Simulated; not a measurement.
# Te2S2Lu, r2SCAN: a self-consistent calculation at fixed positions

Program: an electronic-structure code (development build), plane waves with its own PAW datasets. The cell is a crystal's, with a point defect. It was generated, and needn't be a real material.

## Input

Lengths are in Å, energies in eV and positions fractional. Keys for the starting density, mixing and convergence are left out.

```yaml
crystal:
  lattice:
    - [3.870695, -0.033628, 0.016602]
    - [-0.033628, 4.073358, 0.057577]
    - [0.036178, 0.125472, 8.845997]
  atoms:
    - { symbol: Te, position: [0.989241, 0.53023, 0.622073] }
    - { symbol: Te, position: [0.609057, 0.039967, 0.359903] }
    - { symbol: S, position: [0.05783, 0.02254, 0.008929] }
    - { symbol: S, position: [0.519186, 0.513838, 0.006077] }
    - { symbol: Lu, position: [0.522096, 0.004483, 0.702882] }
kpoints:
  mp_grid: { grid: [5, 5, 2], shift: [0.0, 0.0, 0.0] }
magnetization:
  spin_polarized: false
scf:
  occupations: { method: cold, width: 0.11 }
  lower_state_search: "off"
hamiltonian:
  pseudopotentials: { kind: paw }
  xc: r2scan
basis:
  ecutwfc: 500
```

## Result

- Free energy: -30545.7331 eV per cell, -6109.1466 eV per atom (its zero depends on the PAW datasets)
- Energy extrapolated to zero smearing: -30545.7305 eV per cell
- Valence electrons: 69
- k-points at the start of the run: 26
- Spin: not polarised

Electrons near each atom are the smooth valence density's integral over a sphere (radii in Å: Te 1.40, S 1.32, Lu 1.40). The spheres may overlap, only waves up to 11 Å⁻¹ are summed, and the values aren't ionic charges.

| Atom | Electrons |
|---|---|
| Te 1 | 14.29 |
| Te 2 | 13.89 |
| S 3 | 4.92 |
| S 4 | 4.92 |
| Lu 5 | 22.86 |

Long-wave Fourier components of the smooth valence density, as its integral over the cell times exp(-iG·r), in electrons:

| h k l | d, Å | Re | Im |
|---|---|---|---|
| 0 0 1 | 8.843 | -16.1 | 20.9 |
| 0 0 2 | 4.421 | -10.7 | -12.5 |
| 0 1 0 | 4.072 | 19.5 | -1.41 |
| 1 0 0 | 3.870 | -16.8 | 9.75 |
| 0 1 1 | 3.739 | -7.72 | 2.65 |
| 0 1 -1 | 3.659 | -1.58 | -2.26 |
| 1 0 1 | 3.557 | 4.99 | -10.3 |
| 1 0 -1 | 3.534 | 0.72 | -2.33 |
| 0 1 2 | 3.038 | -12.5 | 9.28 |
| 0 1 -2 | 2.954 | -19.7 | -7.53 |
| 0 0 3 | 2.948 | 32.1 | -8.77 |
| 1 0 2 | 2.925 | 11.5 | -10.3 |
| 1 0 -2 | 2.900 | 18.9 | 3.15 |
| 1 -1 0 | 2.829 | -28.5 | 2.71 |

This state isn't known to be the ground state.
